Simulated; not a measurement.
# Y2F2O2, PBE: a self-consistent calculation at fixed positions

Program: an electronic-structure code (development build), plane waves with its own PAW datasets. The cell matches entry 2106385 of the Crystallography Open Database, at 0.999 times its volume per atom.

## Input

Lengths are in Å, energies in eV and positions fractional. Keys for the starting density, mixing and convergence are left out.

```yaml
crystal:
  lattice:
    - [3.795838, 0.0, 0.0]
    - [-1.897919, 3.287294, 0.0]
    - [-1.897919, 1.095765, 6.294743]
  atoms:
    - { symbol: "Y", position: [0.2412, 0.7588, 0.7236] }
    - { symbol: "Y", position: [0.7588, 0.2412, 0.2764] }
    - { symbol: F, position: [0.372, 0.628, 0.116] }
    - { symbol: F, position: [0.628, 0.372, 0.884] }
    - { symbol: O, position: [0.117, 0.883, 0.351] }
    - { symbol: O, position: [0.883, 0.117, 0.649] }
kpoints:
  mp_grid: { grid: [6, 6, 3], shift: [0.5, 0.5, 0.5] }
magnetization:
  spin_polarized: false
scf:
  occupations: { method: fermi_dirac }
  lower_state_search: "off"
hamiltonian:
  pseudopotentials: { kind: paw }
  xc: pbe
basis:
  ecutwfc: 420
```

## Result

- Free energy: -10461.5536 eV per cell, -1743.5923 eV per atom (its zero depends on the PAW datasets)
- Energy extrapolated to zero smearing: -10461.5536 eV per cell
- Valence electrons: 48
- k-points at the start of the run: 33
- Spin: not polarised

Electrons near each atom are the smooth valence density's integral over a sphere (radii in Å: Y 1.40, F 0.96, O 0.95). The spheres may overlap, only waves up to 11 Å⁻¹ are summed, and the values aren't ionic charges.

| Atom | Electrons |
|---|---|
| Y 1 | 8.99 |
| Y 2 | 8.99 |
| F 3 | 6.75 |
| F 4 | 6.75 |
| O 5 | 5.76 |
| O 6 | 5.76 |

Long-wave Fourier components of the smooth valence density, as its integral over the cell times exp(-iG·r), in electrons:

| h k l | d, Å | Re | Im |
|---|---|---|---|
| 0 0 1 | 6.295 | 0.19 | 0.00 |
| 0 1 0 | 3.239 | -0.10 | 0.00 |
| 1 0 0 | 3.239 | -0.10 | 0.00 |
| 1 -1 -1 | 3.239 | -0.10 | 0.00 |
| 0 0 2 | 3.147 | -12.1 | 0.00 |
| 0 1 1 | 3.104 | -10.4 | 0.00 |
| 1 0 -1 | 3.104 | -10.4 | 0.00 |
| 1 -1 0 | 3.104 | -10.4 | 0.00 |
| 0 1 -1 | 2.698 | -9.66 | 0.00 |
| 1 0 1 | 2.698 | -9.66 | 0.00 |
| 1 -1 -2 | 2.698 | -9.66 | 0.00 |
| 0 1 2 | 2.480 | 1.74 | 0.00 |
| 1 0 -2 | 2.480 | 1.74 | 0.00 |
| 1 -1 1 | 2.480 | 1.74 | 0.00 |

This state isn't known to be the ground state.
